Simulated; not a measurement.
# Cs2SbAgCl6Be, PBE: a self-consistent calculation at fixed positions

Program: an electronic-structure code (development build), plane waves with its own PAW datasets. The cell is a crystal's, with a point defect. It was generated, and needn't be a real material.

## Input

Lengths are in Å, energies in eV and positions fractional. Keys for the starting density, mixing and convergence are left out.

```yaml
crystal:
  lattice:
    - [0.00046, 5.386155, 5.390308]
    - [5.373876, 0.002843, 5.387925]
    - [5.377397, 5.387293, -0.000678]
  atoms:
    - { symbol: Cs, position: [0.252152, 0.257429, 0.264592] }
    - { symbol: Cs, position: [0.751224, 0.760762, 0.744437] }
    - { symbol: Sb, position: [0.99484, 0.000413, 0.005309] }
    - { symbol: Ag, position: [0.500284, 0.500059, 0.507127] }
    - { symbol: Cl, position: [0.750212, 0.26023, 0.248906] }
    - { symbol: Cl, position: [0.232614, 0.776831, 0.221157] }
    - { symbol: Cl, position: [0.237835, 0.727616, 0.771503] }
    - { symbol: Cl, position: [0.741936, 0.2496, 0.746449] }
    - { symbol: Cl, position: [0.261715, 0.2488, 0.736556] }
    - { symbol: Cl, position: [0.766958, 0.75461, 0.246574] }
    - { symbol: Be, position: [0.991592, 0.749167, 0.986607] }
kpoints:
  mp_grid: { grid: [3, 3, 3], shift: [0.0, 0.0, 0.0] }
magnetization:
  spin_polarized: false
scf:
  occupations: { method: fermi_dirac }
  lower_state_search: "off"
hamiltonian:
  pseudopotentials: { kind: paw }
  xc: pbe
basis:
  ecutwfc: 420
```

## Result

- Free energy: -31993.9587 eV per cell, -2908.5417 eV per atom (its zero depends on the PAW datasets)
- Energy extrapolated to zero smearing: -31993.9234 eV per cell
- Valence electrons: 96
- k-points at the start of the run: 14
- Spin: not polarised

Electrons near each atom are the smooth valence density's integral over a sphere (radii in Å: Cs 1.40, Sb 1.40, Ag 1.40, Cl 1.28, Be 1.31). The spheres may overlap, only waves up to 11 Å⁻¹ are summed, and the values aren't ionic charges.

| Atom | Electrons |
|---|---|
| Cs 1 | 6.68 |
| Cs 2 | 6.68 |
| Sb 3 | 13.31 |
| Ag 4 | 17.96 |
| Cl 5 | 6.20 |
| Cl 6 | 6.24 |
| Cl 7 | 6.39 |
| Cl 8 | 6.21 |
| Cl 9 | 6.20 |
| Cl 10 | 6.35 |
| Be 11 | 3.43 |

Long-wave Fourier components of the smooth valence density, as its integral over the cell times exp(-iG·r), in electrons:

| h k l | d, Å | Re | Im |
|---|---|---|---|
| 0 0 1 | 6.218 | -2.16 | 0.56 |
| 1 1 1 | 6.217 | -3.45 | 1.81 |
| 1 0 0 | 6.216 | -1.79 | 0.57 |
| 0 1 0 | 6.213 | -4.08 | 0.86 |
| 1 1 0 | 5.389 | 28.1 | 4.45 |
| 1 0 1 | 5.385 | 29.5 | -2.88 |
| 0 1 1 | 5.375 | 28.1 | 2.20 |
| 2 1 1 | 3.810 | 24.6 | -0.31 |
| 0 1 -1 | 3.809 | 24.7 | 4.81 |
| 1 0 -1 | 3.807 | 25.7 | 1.60 |
| 1 1 2 | 3.806 | 24.4 | -3.12 |
| 1 2 1 | 3.805 | 23.6 | -1.91 |
| 1 -1 0 | 3.803 | 24.7 | -2.40 |
| 2 1 0 | 3.249 | -3.08 | 1.70 |

This state isn't known to be the ground state.
